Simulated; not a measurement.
# Au2Sb2Na4, PBE: a self-consistent calculation at fixed positions

Program: an electronic-structure code (development build), plane waves with its own PAW datasets. The cell is a crystal's, with a point defect. It was generated, and needn't be a real material.

## Input

Lengths are in Å, energies in eV and positions fractional. Keys for the starting density, mixing and convergence are left out.

```yaml
crystal:
  lattice:
    - [4.560288, 3.867303, 0.019984]
    - [4.444105, -3.724741, 0.033372]
    - [-0.033586, 0.010341, -6.009683]
  atoms:
    - { symbol: Au, position: [0.2155, 0.791587, 0.743905] }
    - { symbol: Sb, position: [0.796265, 0.208096, 0.258467] }
    - { symbol: Sb, position: [0.49977, 0.499783, 0.992476] }
    - { symbol: Au, position: [0.506471, 0.497417, 0.4899] }
    - { symbol: Na, position: [0.657558, 0.987693, 0.744595] }
    - { symbol: Na, position: [0.339713, 0.014301, 0.251709] }
    - { symbol: Na, position: [0.960739, 0.674981, 0.255209] }
    - { symbol: Na, position: [0.021967, 0.342091, 0.753315] }
kpoints:
  mp_grid: { grid: [3, 3, 3], shift: [0.0, 0.0, 0.0] }
magnetization:
  spin_polarized: false
scf:
  occupations: { method: tetrahedron }
  lower_state_search: "off"
hamiltonian:
  pseudopotentials: { kind: paw }
  xc: pbe
basis:
  ecutwfc: 420
```

## Result

- Free energy: -45215.3649 eV per cell, -5651.9206 eV per atom (its zero depends on the PAW datasets)
- Valence electrons: 104
- k-points at the start of the run: 14
- Spin: not polarised

Electrons near each atom are the smooth valence density's integral over a sphere (radii in Å: Au 1.40, Sb 1.40, Na 1.40). The spheres may overlap, only waves up to 11 Å⁻¹ are summed, and the values aren't ionic charges.

| Atom | Electrons |
|---|---|
| Au 1 | 17.87 |
| Sb 2 | 13.26 |
| Sb 3 | 13.16 |
| Au 4 | 17.87 |
| Na 5 | 8.24 |
| Na 6 | 8.25 |
| Na 7 | 8.27 |
| Na 8 | 8.24 |

Long-wave Fourier components of the smooth valence density, as the integral over the cell of the density times exp(-iG·r), in electrons:

| h k l | d, Å | Re | Im |
|---|---|---|---|
| 0 0 1 | 6.009 | -5.60 | 3.37 |
| 1 0 0 | 5.893 | -15.0 | -2.56 |
| 0 1 0 | 5.715 | -13.6 | 3.76 |
| 1 1 0 | 4.500 | 34.2 | -1.36 |
| 1 0 -1 | 4.218 | -12.2 | -1.28 |
| 1 0 1 | 4.198 | 18.8 | -0.49 |
| 0 1 -1 | 4.162 | 16.2 | -0.68 |
| 0 1 1 | 4.120 | -10.3 | 0.50 |
| 1 -1 0 | 3.795 | -8.41 | -2.20 |
| 1 1 -1 | 3.622 | -3.91 | -2.95 |
| 1 1 1 | 3.582 | -4.40 | 2.90 |
| 1 -1 1 | 3.214 | -16.0 | -3.92 |
| 1 -1 -1 | 3.203 | 12.1 | 5.80 |
| 0 0 2 | 3.005 | -26.6 | 2.78 |

This state isn't known to be the ground state.
